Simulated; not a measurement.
# Cm2O4, PBE: a self-consistent calculation at fixed positions

Program: an electronic-structure code (development build), plane waves with its own PAW datasets. The cell is a known structure type with other elements put in, at an estimated volume. It was generated, and needn't be a real material.

## Input

Lengths are in Å, energies in eV and positions fractional. Keys for the starting density, mixing and convergence are left out.

```yaml
crystal:
  lattice:
    - [2.73175513, 2.73175513, 0.0]
    - [-2.73175513, 2.73175513, 0.0]
    - [0.0, 0.0, 5.46351025]
  atoms:
    - { symbol: Cm, position: [0.0, 0.0, 0.0], spin: 6.0 }
    - { symbol: Cm, position: [0.5, 0.5, 0.5], spin: 6.0 }
    - { symbol: O, position: [0.5, 0.0, 0.25] }
    - { symbol: O, position: [0.0, 0.5, 0.75] }
    - { symbol: O, position: [0.5, 0.0, 0.75] }
    - { symbol: O, position: [0.0, 0.5, 0.25] }
kpoints:
  mp_grid: { grid: [5, 5, 4], shift: [0.0, 0.0, 0.5] }
magnetization:
  spin_polarized: true
scf:
  occupations: { method: fermi_dirac, width: 0.0253 }
hamiltonian:
  pseudopotentials: { kind: paw }
  xc: pbe
basis:
  ecutwfc: 420
```

## Result

- Free energy: -34665.2564 eV per cell, -5777.5427 eV per atom (its zero depends on the PAW datasets)
- Energy extrapolated to zero smearing: -34665.2512 eV per cell
- Valence electrons: 60
- k-points at the start of the run: 12
- Spin: collinear
- Total spin moment of the cell: about 12.0 μB

Electrons near each atom are the smooth valence density's integral over a sphere (radii in Å: Cm 1.40, O 0.95). The spheres may overlap, only waves up to 11 Å⁻¹ are summed, and the values aren't ionic charges. The spin moments are the program's own, from other spheres that don't overlap.

| Atom | Electrons | Spin moment, μB |
|---|---|---|
| Cm 1 | 15.40 | 5.84 |
| Cm 2 | 15.40 | 5.84 |
| O 3 | 5.65 | -0.14 |
| O 4 | 5.65 | -0.14 |
| O 5 | 5.65 | -0.14 |
| O 6 | 5.65 | -0.14 |

Long-wave Fourier components of the smooth valence density, as its integral over the cell times exp(-iG·r), in electrons:

| h k l | d, Å | Re | Im |
|---|---|---|---|
| 0 1 1 | 3.154 | 20.1 | 0.00 |
| 0 1 -1 | 3.154 | 20.1 | 0.00 |
| 1 0 1 | 3.154 | 20.1 | 0.00 |
| 1 0 -1 | 3.154 | 20.1 | 0.00 |
| 1 1 0 | 2.732 | 0.27 | 0.00 |
| 1 -1 0 | 2.732 | 0.27 | 0.00 |
| 0 0 2 | 2.732 | 0.27 | 0.00 |
| 0 2 0 | 1.932 | 21.6 | 0.00 |
| 2 0 0 | 1.932 | 21.6 | 0.00 |
| 1 1 2 | 1.932 | 21.6 | 0.00 |
| 1 1 -2 | 1.932 | 21.6 | 0.00 |
| 1 -1 2 | 1.932 | 21.6 | 0.00 |
| 1 -1 -2 | 1.932 | 21.6 | 0.00 |
| 1 2 1 | 1.647 | 7.02 | 0.00 |

This state isn't known to be the ground state. An open f shell has many self-consistent states, and a run often ends in a higher one.
